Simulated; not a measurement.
# Tl4Se6Ge2, r2SCAN: a self-consistent calculation at fixed positions

Program: an electronic-structure code (development build), plane waves with its own PAW datasets. The cell is a known structure type with other elements put in, then strained and with its atoms displaced. It was generated, and needn't be a real material.

## Input

Lengths are in Å, energies in eV and positions fractional. Keys for the starting density, mixing and convergence are left out.

```yaml
crystal:
  lattice:
    - [-0.135189, 6.720607, -0.012615]
    - [6.59703, -3.491882, 0.012626]
    - [-1.298148, 3.399518, -7.664893]
  atoms:
    - { symbol: Tl, position: [0.818995, 0.425672, 0.825034] }
    - { symbol: Tl, position: [0.188076, 0.568292, 0.182061] }
    - { symbol: Se, position: [0.100463, 0.820981, 0.57948] }
    - { symbol: Se, position: [0.878181, 0.188517, 0.41454] }
    - { symbol: Ge, position: [0.149189, 0.090453, 0.812957] }
    - { symbol: Ge, position: [0.913066, 0.938877, 0.182434] }
    - { symbol: Se, position: [0.284274, 0.989748, 0.004536] }
    - { symbol: Se, position: [0.697398, 0.988425, 0.00218] }
    - { symbol: Tl, position: [0.589069, 0.786537, 0.618156] }
    - { symbol: Tl, position: [0.423243, 0.181028, 0.365655] }
    - { symbol: Se, position: [0.321583, 0.372882, 0.770746] }
    - { symbol: Se, position: [0.717625, 0.640883, 0.209171] }
kpoints:
  mp_grid: { grid: [3, 3, 3], shift: [0.5, 0.0, 0.5] }
magnetization:
  spin_polarized: false
scf:
  occupations: { method: fermi_dirac, width: 0.0554 }
  lower_state_search: "off"
hamiltonian:
  pseudopotentials: { kind: paw }
  xc: r2scan
basis:
  ecutwfc: 500
```

## Result

- Free energy: -87310.5361 eV per cell, -7275.8780 eV per atom (its zero depends on the PAW datasets)
- Energy extrapolated to zero smearing: -87310.5361 eV per cell
- Valence electrons: 176
- k-points at the start of the run: 14
- Spin: not polarised

Electrons near each atom are the smooth valence density's integral over a sphere (radii in Å: Tl 1.40, Se 1.40, Ge 1.40). The spheres may overlap, only waves up to 11 Å⁻¹ are summed, and the values aren't ionic charges.

| Atom | Electrons |
|---|---|
| Tl 1 | 11.14 |
| Tl 2 | 11.15 |
| Se 3 | 15.06 |
| Se 4 | 15.09 |
| Ge 5 | 13.64 |
| Ge 6 | 13.73 |
| Se 7 | 15.17 |
| Se 8 | 15.00 |
| Tl 9 | 11.17 |
| Tl 10 | 11.22 |
| Se 11 | 15.54 |
| Se 12 | 15.44 |

Long-wave Fourier components of the smooth valence density, as its integral over the cell times exp(-iG·r), in electrons:

| h k l | d, Å | Re | Im |
|---|---|---|---|
| 0 0 1 | 7.657 | 13.8 | -1.69 |
| 0 1 0 | 6.442 | 31.0 | 0.79 |
| 1 -1 1 | 5.787 | 9.90 | 2.60 |
| 1 0 0 | 5.606 | 12.9 | -0.76 |
| 1 -1 0 | 5.485 | 22.0 | -4.99 |
| 0 1 -1 | 5.369 | -1.69 | 4.91 |
| 1 0 1 | 5.353 | 20.4 | -5.75 |
| 0 1 1 | 4.583 | 21.8 | -2.14 |
| 1 -1 2 | 4.062 | -32.7 | -5.47 |
| 1 0 -1 | 3.989 | -28.9 | 2.96 |
| 0 0 2 | 3.829 | -10.8 | -3.45 |
| 1 -1 -1 | 3.760 | -1.41 | -4.40 |
| 1 0 2 | 3.724 | -2.63 | 1.09 |
| 1 -2 1 | 3.701 | -4.33 | 5.84 |

This state isn't known to be the ground state.
